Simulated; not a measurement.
# V2N6Ca6, PBE +U: a self-consistent calculation at fixed positions

Program: an electronic-structure code (development build), plane waves with its own PAW datasets. The cell matches entry 1005013 of the Crystallography Open Database, at 1.036 times its volume per atom.

## Input

Lengths are in Å, energies in eV and positions fractional. Keys for the starting density, mixing and convergence are left out.

```yaml
crystal:
  lattice:
    - [4.32300931, 5.25197057, 0.0]
    - [4.32300931, -5.25197057, 0.0]
    - [0.0, 0.0, -5.12446609]
  atoms:
    - { symbol: V, position: [0.3028, 0.6972, 0.75] }
    - { symbol: V, position: [0.6972, 0.3028, 0.25] }
    - { symbol: "N", position: [0.127, 0.873, 0.75] }
    - { symbol: "N", position: [0.873, 0.127, 0.25] }
    - { symbol: "N", position: [0.1826, 0.4332, 0.75] }
    - { symbol: "N", position: [0.8174, 0.5668, 0.25] }
    - { symbol: "N", position: [0.4332, 0.1826, 0.25] }
    - { symbol: "N", position: [0.5668, 0.8174, 0.75] }
    - { symbol: Ca, position: [0.1085, 0.8915, 0.25] }
    - { symbol: Ca, position: [0.8915, 0.1085, 0.75] }
    - { symbol: Ca, position: [0.598, 0.8298, 0.25] }
    - { symbol: Ca, position: [0.402, 0.1702, 0.75] }
    - { symbol: Ca, position: [0.8298, 0.598, 0.75] }
    - { symbol: Ca, position: [0.1702, 0.402, 0.25] }
kpoints:
  mp_grid: { grid: [3, 3, 4], shift: [0.0, 0.0, 0.0] }
magnetization:
  spin_polarized: true
scf:
  occupations: { method: fermi_dirac }
hamiltonian:
  pseudopotentials: { kind: paw }
  xc: pbe
  hubbard:
    projectors: all-electron-ortho-atomic
    sites: [{ species: V, l: d, u: 4.44, j: 0.91 }]
basis:
  ecutwfc: 420
```

## Result

- Free energy: -19037.5660 eV per cell, -1359.8261 eV per atom (its zero depends on the PAW datasets)
- Energy extrapolated to zero smearing: -19037.5657 eV per cell
- Valence electrons: 116
- k-points at the start of the run: 19 (the crystal's symmetry wasn't imposed)
- Spin: collinear, with every site's spin moment under 0.01 μB

Electrons near each atom are the smooth valence density's integral over a sphere (radii in Å: V 1.40, N 1.02, Ca 1.40). The spheres may overlap, only waves up to 11 Å⁻¹ are summed, and the values aren't ionic charges.

| Atom | Electrons |
|---|---|
| V 1 | 13.28 |
| V 2 | 13.28 |
| N 3 | 4.87 |
| N 4 | 4.87 |
| N 5 | 4.82 |
| N 6 | 4.82 |
| N 7 | 4.82 |
| N 8 | 4.82 |
| Ca 9 | 8.53 |
| Ca 10 | 8.53 |
| Ca 11 | 8.53 |
| Ca 12 | 8.53 |
| Ca 13 | 8.53 |
| Ca 14 | 8.53 |

Long-wave Fourier components of the smooth valence density, as its integral over the cell times exp(-iG·r), in electrons:

| h k l | d, Å | Re | Im |
|---|---|---|---|
| 0 1 0 | 6.676 | 1.85 | 0.00 |
| 1 0 0 | 6.676 | 1.85 | 0.00 |
| 1 -1 0 | 5.252 | -10.7 | 0.00 |
| 1 1 0 | 4.323 | 4.44 | 0.00 |
| 0 1 1 | 4.065 | -16.2 | 0.00 |
| 0 1 -1 | 4.065 | 16.2 | 0.00 |
| 1 0 1 | 4.065 | 16.2 | 0.00 |
| 1 0 -1 | 4.065 | -16.2 | 0.00 |
| 1 -1 1 | 3.668 | -6.41 | 0.00 |
| 1 -1 -1 | 3.668 | 6.41 | 0.00 |
| 0 2 0 | 3.338 | -14.2 | 0.00 |
| 2 0 0 | 3.338 | -14.2 | 0.00 |
| 1 -2 0 | 3.245 | 10.6 | 0.00 |
| 2 -1 0 | 3.245 | 10.6 | 0.00 |

This state isn't known to be the ground state.
